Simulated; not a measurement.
# SiHo4, r2SCAN: a self-consistent calculation at fixed positions

Program: an electronic-structure code (development build), plane waves with its own PAW datasets. The cell is a known structure type with other elements put in, at an estimated volume. It was generated, and needn't be a real material.

## Input

Lengths are in Å, energies in eV and positions fractional. Keys for the starting density, mixing and convergence are left out.

```yaml
crystal:
  lattice:
    - [0.0, 4.901685, 0.0]
    - [4.901685, 0.0, 0.0]
    - [2.450842, 2.450842, -4.79881]
  atoms:
    - { symbol: Si, position: [0.0, 0.0, 0.0] }
    - { symbol: Ho, position: [0.237, 0.237, 0.526] }
    - { symbol: Ho, position: [0.763, 0.763, 0.474] }
    - { symbol: Ho, position: [0.5, 0.0, 0.0] }
    - { symbol: Ho, position: [0.0, 0.5, 0.0] }
kpoints:
  mp_grid: { grid: [4, 4, 4], shift: [0.0, 0.0, 0.5] }
magnetization:
  spin_polarized: false
scf:
  occupations: { method: fermi_dirac, width: 0.0456 }
  lower_state_search: standard
hamiltonian:
  pseudopotentials: { kind: paw }
  xc: r2scan
basis:
  ecutwfc: 500
```

## Result

- Free energy: -45946.4322 eV per cell, -9189.2864 eV per atom (its zero depends on the PAW datasets)
- Energy extrapolated to zero smearing: -45946.2710 eV per cell
- Valence electrons: 88
- k-points at the start of the run: 32 (the crystal's symmetry wasn't imposed)
- Spin: not polarised

Electrons near each atom are the smooth valence density's integral over a sphere (radii in Å: Si 1.40, Ho 1.40). The spheres may overlap, only waves up to 11 Å⁻¹ are summed, and the values aren't ionic charges.

| Atom | Electrons |
|---|---|
| Si 1 | 4.67 |
| Ho 2 | 19.23 |
| Ho 3 | 19.23 |
| Ho 4 | 19.26 |
| Ho 5 | 19.26 |

Long-wave Fourier components of the smooth valence density, as its integral over the cell times exp(-iG·r), in electrons:

| h k l | d, Å | Re | Im |
|---|---|---|---|
| 0 0 1 | 4.799 | 3.19 | 0.00 |
| 0 1 0 | 4.365 | 5.22 | 0.00 |
| 1 0 0 | 4.365 | 5.21 | 0.00 |
| 0 1 1 | 4.365 | 5.21 | 0.00 |
| 1 0 1 | 4.365 | 5.22 | 0.00 |
| 1 -1 0 | 3.466 | 1.68 | 0.00 |
| 1 1 1 | 3.466 | 1.72 | 0.00 |
| 1 1 0 | 2.810 | -50.3 | 0.00 |
| 1 -1 1 | 2.810 | -50.3 | 0.00 |
| 1 -1 -1 | 2.810 | -50.3 | 0.00 |
| 1 1 2 | 2.810 | -50.3 | 0.00 |
| 0 1 -1 | 2.679 | -5.34 | 0.00 |
| 1 0 -1 | 2.679 | -5.33 | 0.00 |
| 0 1 2 | 2.679 | -5.33 | 0.00 |

This state isn't known to be the ground state.
